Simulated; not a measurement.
# S4Tl3Ta, a composed functional: a self-consistent calculation at fixed positions

Program: an electronic-structure code (development build), plane waves with its own PAW datasets. The cell is strained, with displaced atoms. It was generated, and needn't be a real material.

## Input

Lengths are in Å, energies in eV and positions fractional. Keys for the starting density, mixing and convergence are left out.

```yaml
crystal:
  lattice:
    - [-3.863774, 3.888088, 3.9557]
    - [3.786719, -3.910459, 3.901015]
    - [3.882697, 3.929382, -3.97807]
  atoms:
    - { symbol: S, position: [0.350523, 0.34707, 0.353385] }
    - { symbol: S, position: [0.641859, 0.996876, 0.999142] }
    - { symbol: S, position: [0.994978, 0.004339, 0.643016] }
    - { symbol: S, position: [0.996409, 0.645526, 0.998054] }
    - { symbol: Tl, position: [0.987442, 0.491416, 0.48307] }
    - { symbol: Tl, position: [0.509596, 0.006579, 0.508021] }
    - { symbol: Tl, position: [0.517189, 0.519455, 0.025759] }
    - { symbol: Ta, position: [0.979062, 0.992931, 0.992482] }
kpoints:
  mp_grid: { grid: [3, 4, 4], shift: [0.0, 0.0, 0.0] }
magnetization:
  spin_polarized: false
scf:
  occupations: { method: methfessel_paxton, width: 0.0406 }
  lower_state_search: "off"
hamiltonian:
  pseudopotentials: { kind: paw }
  xc: { exchange: r2scan, correlation: pbesol }
basis:
  ecutwfc: 500
```

## Result

- Free energy: -48015.8957 eV per cell, -6001.9870 eV per atom (its zero depends on the PAW datasets)
- Energy extrapolated to zero smearing: -48015.8957 eV per cell
- Valence electrons: 76
- k-points at the start of the run: 26
- Spin: not polarised

Electrons near each atom are the smooth valence density's integral over a sphere (radii in Å: S 1.32, Tl 1.40, Ta 1.40). The spheres may overlap, only waves up to 11 Å⁻¹ are summed, and the values aren't ionic charges.

| Atom | Electrons |
|---|---|
| S 1 | 5.28 |
| S 2 | 5.38 |
| S 3 | 5.28 |
| S 4 | 5.31 |
| Tl 5 | 11.14 |
| Tl 6 | 11.14 |
| Tl 7 | 11.14 |
| Ta 8 | 11.09 |

Long-wave Fourier components of the smooth valence density, as the integral over the cell of the density times exp(-iG·r), in electrons:

| h k l | d, Å | Re | Im |
|---|---|---|---|
| 0 1 -1 | 5.557 | 3.36 | -0.66 |
| 1 0 -1 | 5.543 | 3.48 | 0.49 |
| 1 0 0 | 5.526 | 3.48 | 3.98 |
| 0 0 1 | 5.487 | 3.32 | -1.77 |
| 1 -1 0 | 5.461 | 3.52 | 1.04 |
| 0 1 0 | 5.434 | 3.69 | 0.55 |
| 1 1 -1 | 3.928 | 25.2 | 0.03 |
| 1 -1 1 | 3.909 | 24.7 | 0.10 |
| 1 -1 -1 | 3.834 | 25.0 | 1.36 |
| 1 1 -2 | 3.222 | -2.03 | 9.69 |
| 0 1 -2 | 3.205 | -1.55 | 7.45 |
| 2 0 -1 | 3.204 | -1.79 | -6.46 |
| 2 -1 0 | 3.183 | -1.90 | -6.52 |
| 1 0 -2 | 3.182 | -1.88 | 4.88 |

This state isn't known to be the ground state.
